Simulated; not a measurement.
# Cu2KO4, r2SCAN: a self-consistent calculation at fixed positions

Program: an electronic-structure code (development build), plane waves with its own PAW datasets. The cell is a crystal's, with a point defect. It was generated, and needn't be a real material.

## Input

Lengths are in Å, energies in eV and positions fractional. Keys for the starting density, mixing and convergence are left out.

```yaml
crystal:
  lattice:
    - [4.346922, 0.010661, -0.067224]
    - [2.159207, -5.851748, -0.08496]
    - [0.083234, -0.047551, -5.690497]
  atoms:
    - { symbol: Cu, position: [0.988167, 0.032085, 0.733527] }
    - { symbol: Cu, position: [0.957918, 0.98611, 0.241024] }
    - { symbol: K, position: [0.712085, 0.587563, 0.240813] }
    - { symbol: O, position: [0.043446, 0.783549, 0.035171] }
    - { symbol: O, position: [0.899988, 0.154306, 0.503168] }
    - { symbol: O, position: [0.891496, 0.185479, 0.069721] }
    - { symbol: O, position: [0.128159, 0.81876, 0.514418] }
kpoints:
  mp_grid: { grid: [5, 3, 3], shift: [0.0, 0.0, 0.0] }
magnetization:
  spin_polarized: false
scf:
  occupations: { method: methfessel_paxton, width: 0.0689 }
  lower_state_search: "off"
hamiltonian:
  pseudopotentials: { kind: paw }
  xc: r2scan
basis:
  ecutwfc: 500
```

## Result

- Free energy: -17069.0665 eV per cell, -2438.4381 eV per atom (its zero depends on the PAW datasets)
- Energy extrapolated to zero smearing: -17069.0651 eV per cell
- Valence electrons: 71
- k-points at the start of the run: 23
- Spin: not polarised

Electrons near each atom are the smooth valence density's integral over a sphere (radii in Å: Cu 1.40, K 1.40, O 0.95). The spheres may overlap, only waves up to 11 Å⁻¹ are summed, and the values aren't ionic charges.

| Atom | Electrons |
|---|---|
| Cu 1 | 20.26 |
| Cu 2 | 21.38 |
| K 3 | 7.87 |
| O 4 | 5.64 |
| O 5 | 5.96 |
| O 6 | 5.87 |
| O 7 | 5.59 |

Long-wave Fourier components of the smooth valence density, as its integral over the cell times exp(-iG·r), in electrons:

| h k l | d, Å | Re | Im |
|---|---|---|---|
| 0 1 0 | 5.856 | 36.8 | 2.77 |
| 0 0 1 | 5.688 | -0.92 | -10.3 |
| 0 1 1 | 4.116 | 3.41 | 5.06 |
| 1 0 0 | 4.081 | 46.7 | 12.7 |
| 1 1 0 | 4.067 | 45.6 | -0.32 |
| 0 1 -1 | 4.045 | -9.75 | -3.33 |
| 1 1 1 | 3.363 | -2.18 | 3.09 |
| 1 0 1 | 3.352 | 9.41 | 2.04 |
| 1 0 -1 | 3.281 | -9.37 | 2.93 |
| 1 1 -1 | 3.256 | -5.35 | 1.71 |
| 0 2 0 | 2.928 | 17.6 | -9.70 |
| 1 -1 0 | 2.912 | 27.8 | 3.05 |
| 1 2 0 | 2.897 | 27.6 | 3.19 |
| 0 0 2 | 2.844 | -17.2 | -11.3 |

This state isn't known to be the ground state.
